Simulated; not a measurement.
# Rh3BTb, r2SCAN: a self-consistent calculation at fixed positions

Program: an electronic-structure code (development build), plane waves with its own PAW datasets. The cell is a slab in vacuum. It was generated, and needn't be a real material.

## Input

Lengths are in Å, energies in eV and positions fractional. Keys for the starting density, mixing and convergence are left out.

```yaml
crystal:
  lattice:
    - [4.076504, 0.0, 0.0]
    - [0.162378, -4.132085, 0.0]
    - [0.0, 0.0, 19.32843513]
  atoms:
    - { symbol: Rh, position: [0.47568, 0.481253, 0.55656951], spin: 1.0 }
    - { symbol: Rh, position: [0.456997, 0.9823, 0.44827935], spin: -1.0 }
    - { symbol: Rh, position: [0.992214, 0.483065, 0.43976659], spin: 1.0 }
    - { symbol: B, position: [0.503855, 0.497316, 0.44454396], spin: 0.0 }
    - { symbol: Tb, position: [0.949476, 0.996328, 0.56023341], spin: -6.0 }
kpoints:
  mp_grid: { grid: [5, 4, 1], shift: [0.0, 0.5, 0.0] }
magnetization:
  spin_polarized: true
scf:
  occupations: { method: cold, width: 0.1179 }
hamiltonian:
  pseudopotentials: { kind: paw }
  xc: r2scan
efield:
  axis: 3
  dipole_correction: true
basis:
  ecutwfc: 500
```

## Result

- Free energy: -29358.4177 eV per cell, -5871.6835 eV per atom (its zero depends on the PAW datasets)
- Energy extrapolated to zero smearing: -29358.4215 eV per cell
- Valence electrons: 73
- k-points at the start of the run: 10
- Spin: collinear
- Total spin moment of the cell: about -5.5 μB

Electrons near each atom are the smooth valence density's integral over a sphere (radii in Å: Rh 1.40, B 1.15, Tb 1.40). The spheres may overlap, only waves up to 11 Å⁻¹ are summed, and the values aren't ionic charges. The spin moments are the program's own, from other spheres that don't overlap.

| Atom | Electrons | Spin moment, μB |
|---|---|---|
| Rh 1 | 16.29 | 0.18 |
| Rh 2 | 16.39 | 0.15 |
| Rh 3 | 16.37 | 0.22 |
| B 4 | 3.26 | -0.01 |
| Tb 5 | 16.72 | -6.00 |

Long-wave Fourier components of the smooth valence density, as its integral over the cell times exp(-iG·r), in electrons:

| h k l | d, Å | Re | Im |
|---|---|---|---|
| 0 0 1 | 19.328 | -67.4 | 0.14 |
| 0 0 2 | 9.664 | 52.1 | -0.08 |
| 0 0 3 | 6.443 | -30.8 | -0.21 |
| 0 0 4 | 4.832 | 8.15 | 0.64 |
| 0 1 0 | 4.132 | -1.09 | -1.20 |
| 1 0 0 | 4.073 | -1.28 | -0.43 |
| 0 1 1 | 4.041 | 1.23 | 2.92 |
| 0 1 -1 | 4.041 | 0.47 | -0.76 |
| 1 0 1 | 3.986 | -0.24 | 0.65 |
| 1 0 -1 | 3.986 | 3.22 | 0.29 |
| 0 0 5 | 3.866 | 11.7 | -1.09 |
| 0 1 2 | 3.799 | -0.95 | -3.90 |
| 0 1 -2 | 3.799 | 0.46 | 2.34 |
| 1 0 2 | 3.754 | 1.12 | -0.98 |

This state isn't known to be the ground state. An open f shell has many self-consistent states, and a run often ends in a higher one.
